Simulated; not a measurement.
# Au2B2La, r2SCAN: a self-consistent calculation at fixed positions

Program: an electronic-structure code (development build), plane waves with its own PAW datasets. The cell is a known structure type with other elements put in, at an estimated volume. It was generated, and needn't be a real material.

## Input

Lengths are in Å, energies in eV and positions fractional. Keys for the starting density, mixing and convergence are left out.

```yaml
crystal:
  lattice:
    - [0.0, 3.948201, 0.0]
    - [3.948201, 0.0, 0.0]
    - [1.9741, 1.9741, -4.890437]
  atoms:
    - { symbol: Au, position: [0.75, 0.25, 0.5] }
    - { symbol: Au, position: [0.25, 0.75, 0.5] }
    - { symbol: B, position: [0.378, 0.378, 0.244] }
    - { symbol: B, position: [0.622, 0.622, 0.756] }
    - { symbol: La, position: [0.0, 0.0, 0.0] }
kpoints:
  mp_grid: { grid: [5, 5, 4], shift: [0.0, 0.0, 0.5] }
magnetization:
  spin_polarized: false
scf:
  occupations: { method: fermi_dirac }
  lower_state_search: "off"
hamiltonian:
  pseudopotentials: { kind: paw }
  xc: r2scan
basis:
  ecutwfc: 500
```

## Result

- Free energy: -32904.1963 eV per cell, -6580.8393 eV per atom (its zero depends on the PAW datasets)
- Energy extrapolated to zero smearing: -32904.1497 eV per cell
- Valence electrons: 55
- k-points at the start of the run: 30
- Spin: not polarised

Electrons near each atom are the smooth valence density's integral over a sphere (radii in Å: Au 1.40, B 1.15, La 1.40). The spheres may overlap, only waves up to 11 Å⁻¹ are summed, and the values aren't ionic charges.

| Atom | Electrons |
|---|---|
| Au 1 | 18.23 |
| Au 2 | 18.23 |
| B 3 | 2.62 |
| B 4 | 2.62 |
| La 5 | 8.29 |

Long-wave Fourier components of the smooth valence density, as its integral over the cell times exp(-iG·r), in electrons:

| h k l | d, Å | Re | Im |
|---|---|---|---|
| 0 0 1 | 4.890 | -23.8 | 0.00 |
| 0 1 0 | 3.661 | 2.83 | 0.00 |
| 1 0 0 | 3.661 | 2.83 | 0.00 |
| 0 1 1 | 3.661 | 2.83 | 0.00 |
| 1 0 1 | 3.661 | 2.83 | 0.00 |
| 1 1 1 | 2.792 | -16.1 | 0.00 |
| 1 -1 0 | 2.792 | -16.1 | 0.00 |
| 0 1 2 | 2.514 | 3.98 | 0.00 |
| 0 1 -1 | 2.514 | 3.98 | 0.00 |
| 1 0 2 | 2.514 | 3.98 | 0.00 |
| 1 0 -1 | 2.514 | 3.98 | 0.00 |
| 0 0 2 | 2.445 | 19.6 | 0.00 |
| 1 1 0 | 2.425 | 21.3 | 0.00 |
| 1 1 2 | 2.425 | 21.3 | 0.00 |

This state isn't known to be the ground state.
